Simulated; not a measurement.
# KNiTe3, PBE with spin-orbit coupling: a self-consistent calculation at fixed positions

Program: an electronic-structure code (development build), plane waves with its own PAW datasets. The cell is a known structure type with other elements put in, at an estimated volume. It was generated, and needn't be a real material.

## Input

Lengths are in Å, energies in eV and positions fractional. Keys for the starting density, mixing and convergence are left out.

```yaml
crystal:
  lattice:
    - [4.774521, 0.0, 0.0]
    - [0.0, 4.774521, 0.0]
    - [0.0, 0.0, 4.774521]
  atoms:
    - { symbol: K, position: [0.5, 0.5, 0.5] }
    - { symbol: Ni, position: [0.0, 0.0, 0.0] }
    - { symbol: Te, position: [0.5, 0.0, 0.0] }
    - { symbol: Te, position: [0.0, 0.5, 0.0] }
    - { symbol: Te, position: [0.0, 0.0, 0.5] }
kpoints:
  mp_grid: { grid: [4, 4, 4], shift: [0.5, 0.5, 0.5] }
magnetization:
  noncollinear: true
  spin_orbit: true
scf:
  occupations: { method: fermi_dirac }
hamiltonian:
  pseudopotentials: { kind: paw_fr }
  xc: pbe
basis:
  ecutwfc: 420
```

## Result

- Free energy: -28324.8231 eV per cell, -5664.9646 eV per atom (its zero depends on the PAW datasets)
- Energy extrapolated to zero smearing: -28324.7840 eV per cell
- Valence electrons: 75
- k-points at the start of the run: 4
- Spin: spinor wavefunctions, with every site's spin moment under 0.01 μB

Electrons near each atom are the smooth valence density's integral over a sphere (radii in Å: K 1.40, Ni 1.38, Te 1.40). The spheres may overlap, only waves up to 11 Å⁻¹ are summed, and the values aren't ionic charges.

| Atom | Electrons |
|---|---|
| K 1 | 7.92 |
| Ni 2 | 18.57 |
| Te 3 | 14.30 |
| Te 4 | 14.30 |
| Te 5 | 14.30 |

Long-wave Fourier components of the smooth valence density, as its integral over the cell times exp(-iG·r), in electrons:

| h k l | d, Å | Re | Im |
|---|---|---|---|
| 0 0 1 | 4.774 | 21.7 | 0.00 |
| 0 1 0 | 4.774 | 21.7 | 0.00 |
| 1 0 0 | 4.774 | 21.7 | 0.00 |
| 0 1 1 | 3.376 | 9.54 | 0.00 |
| 0 1 -1 | 3.376 | 9.54 | 0.00 |
| 1 0 1 | 3.376 | 9.54 | 0.00 |
| 1 0 -1 | 3.376 | 9.54 | 0.00 |
| 1 1 0 | 3.376 | 9.54 | 0.00 |
| 1 -1 0 | 3.376 | 9.54 | 0.00 |
| 1 1 1 | 2.757 | -17.6 | 0.00 |
| 1 1 -1 | 2.757 | -17.6 | 0.00 |
| 1 -1 1 | 2.757 | -17.6 | 0.00 |
| 1 -1 -1 | 2.757 | -17.6 | 0.00 |
| 0 0 2 | 2.387 | 38.3 | 0.00 |

This state isn't known to be the ground state.
